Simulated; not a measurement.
# NBrSr2, PBE: a self-consistent calculation at fixed positions

Program: an electronic-structure code (development build), plane waves with its own PAW datasets. The cell is a known structure type with other elements put in, then strained and with its atoms displaced. It was generated, and needn't be a real material.

## Input

Lengths are in Å, energies in eV and positions fractional. Keys for the starting density, mixing and convergence are left out.

```yaml
crystal:
  lattice:
    - [1.990103, 3.435589, 0.009556]
    - [-1.915755, 3.392664, 0.020571]
    - [-0.044514, -2.244926, 7.169117]
  atoms:
    - { symbol: "N", position: [0.538455, 0.544232, 0.508154] }
    - { symbol: Br, position: [0.98049, 0.973281, 0.987786] }
    - { symbol: Sr, position: [0.284234, 0.188315, 0.673501] }
    - { symbol: Sr, position: [0.80583, 0.738349, 0.312266] }
kpoints:
  mp_grid: { grid: [5, 5, 3], shift: [0.0, 0.5, 0.5] }
magnetization:
  spin_polarized: false
scf:
  occupations: { method: fermi_dirac }
  lower_state_search: "off"
hamiltonian:
  pseudopotentials: { kind: paw }
  xc: pbe
basis:
  ecutwfc: 420
```

## Result

- Free energy: -10260.4790 eV per cell, -2565.1197 eV per atom (its zero depends on the PAW datasets)
- Energy extrapolated to zero smearing: -10260.4790 eV per cell
- Valence electrons: 32
- k-points at the start of the run: 38
- Spin: not polarised

Electrons near each atom are the smooth valence density's integral over a sphere (radii in Å: N 1.02, Br 1.40, Sr 1.40). The spheres may overlap, only waves up to 11 Å⁻¹ are summed, and the values aren't ionic charges.

| Atom | Electrons |
|---|---|
| N 1 | 4.72 |
| Br 2 | 6.16 |
| Sr 3 | 8.21 |
| Sr 4 | 8.13 |

Long-wave Fourier components of the smooth valence density, as the integral over the cell of the density times exp(-iG·r), in electrons:

| h k l | d, Å | Re | Im |
|---|---|---|---|
| 0 0 1 | 7.179 | -6.04 | 0.43 |
| 0 0 2 | 3.589 | 0.68 | -0.49 |
| 1 0 0 | 3.380 | 0.33 | 1.18 |
| 1 1 -1 | 3.367 | 2.08 | 2.38 |
| 0 1 0 | 3.323 | 1.18 | 2.03 |
| 1 1 0 | 3.262 | -3.44 | -0.40 |
| 1 0 -1 | 3.262 | -1.97 | 2.53 |
| 0 1 -1 | 3.197 | -2.61 | -2.33 |
| 1 0 1 | 2.887 | 13.6 | -2.31 |
| 1 1 -2 | 2.871 | 12.8 | -2.10 |
| 0 1 1 | 2.861 | 12.9 | 1.47 |
| 1 1 1 | 2.687 | 4.42 | 2.44 |
| 1 0 -2 | 2.680 | 4.56 | -1.71 |
| 0 1 -2 | 2.637 | 4.26 | 1.29 |

This state isn't known to be the ground state.
